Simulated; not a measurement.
# Cr2K2F6, r2SCAN: a self-consistent calculation at fixed positions

Program: an electronic-structure code (development build), plane waves with its own PAW datasets. The cell is a known structure type with other elements put in, at an estimated volume. It was generated, and needn't be a real material.

## Input

Lengths are in Å, energies in eV and positions fractional. Keys for the starting density, mixing and convergence are left out.

```yaml
crystal:
  lattice:
    - [-2.91394737, -4.06223754, 2.92571144]
    - [2.91394737, -4.06223754, 2.92571144]
    - [0.0, 0.0, 5.85142289]
  atoms:
    - { symbol: Cr, position: [0.0, 0.0, 0.0] }
    - { symbol: Cr, position: [0.5, 0.5, 0.5] }
    - { symbol: K, position: [0.25, 0.25, 0.267] }
    - { symbol: K, position: [0.75, 0.75, 0.767] }
    - { symbol: F, position: [0.25, 0.25, 0.771] }
    - { symbol: F, position: [0.75, 0.75, 0.271] }
    - { symbol: F, position: [0.246, 0.754, 0.785] }
    - { symbol: F, position: [0.746, 0.254, 0.285] }
    - { symbol: F, position: [0.254, 0.746, 0.285] }
    - { symbol: F, position: [0.754, 0.246, 0.785] }
kpoints:
  mp_grid: { grid: [4, 4, 4], shift: [0.5, 0.5, 0.0] }
magnetization:
  spin_polarized: true
scf:
  occupations: { method: fermi_dirac }
hamiltonian:
  pseudopotentials: { kind: paw }
  xc: r2scan
basis:
  ecutwfc: 500
```

## Result

- Free energy: -14719.5506 eV per cell, -1471.9551 eV per atom (its zero depends on the PAW datasets)
- Energy extrapolated to zero smearing: -14719.5209 eV per cell
- Valence electrons: 88
- k-points at the start of the run: 17
- Spin: collinear
- Total spin moment of the cell: about 8.0 μB

Electrons near each atom are the smooth valence density's integral over a sphere (radii in Å: Cr 1.40, K 1.40, F 0.96). The spheres may overlap, only waves up to 11 Å⁻¹ are summed, and the values aren't ionic charges. The spin moments are the program's own, from other spheres that don't overlap.

| Atom | Electrons | Spin moment, μB |
|---|---|---|
| Cr 1 | 13.67 | 3.06 |
| Cr 2 | 13.67 | 3.06 |
| K 3 | 7.83 | 0.00 |
| K 4 | 7.83 | 0.00 |
| F 5 | 6.77 | 0.03 |
| F 6 | 6.77 | 0.03 |
| F 7 | 6.77 | 0.03 |
| F 8 | 6.77 | 0.03 |
| F 9 | 6.77 | 0.03 |
| F 10 | 6.77 | 0.03 |

Long-wave Fourier components of the smooth valence density, as its integral over the cell times exp(-iG·r), in electrons:

| h k l | d, Å | Re | Im |
|---|---|---|---|
| 0 1 1 | 4.129 | 21.9 | 0.31 |
| 1 0 1 | 4.129 | 21.9 | 0.31 |
| 1 1 0 | 4.062 | 21.7 | 0.00 |
| 1 1 2 | 2.926 | 18.9 | 4.40 |
| 1 -1 0 | 2.914 | 17.4 | 0.00 |
| 0 1 -1 | 2.896 | 17.5 | -0.93 |
| 1 0 -1 | 2.896 | 17.5 | -0.93 |
| 1 2 1 | 2.896 | 17.5 | 0.93 |
| 2 1 1 | 2.896 | 17.5 | 0.93 |
| 0 0 2 | 2.374 | -17.9 | 12.2 |
| 2 2 2 | 2.374 | -17.9 | 12.2 |
| 0 2 0 | 2.368 | -20.1 | 0.00 |
| 2 0 0 | 2.368 | -20.1 | 0.00 |
| 0 2 2 | 2.065 | 43.1 | -10.6 |

This state isn't known to be the ground state.
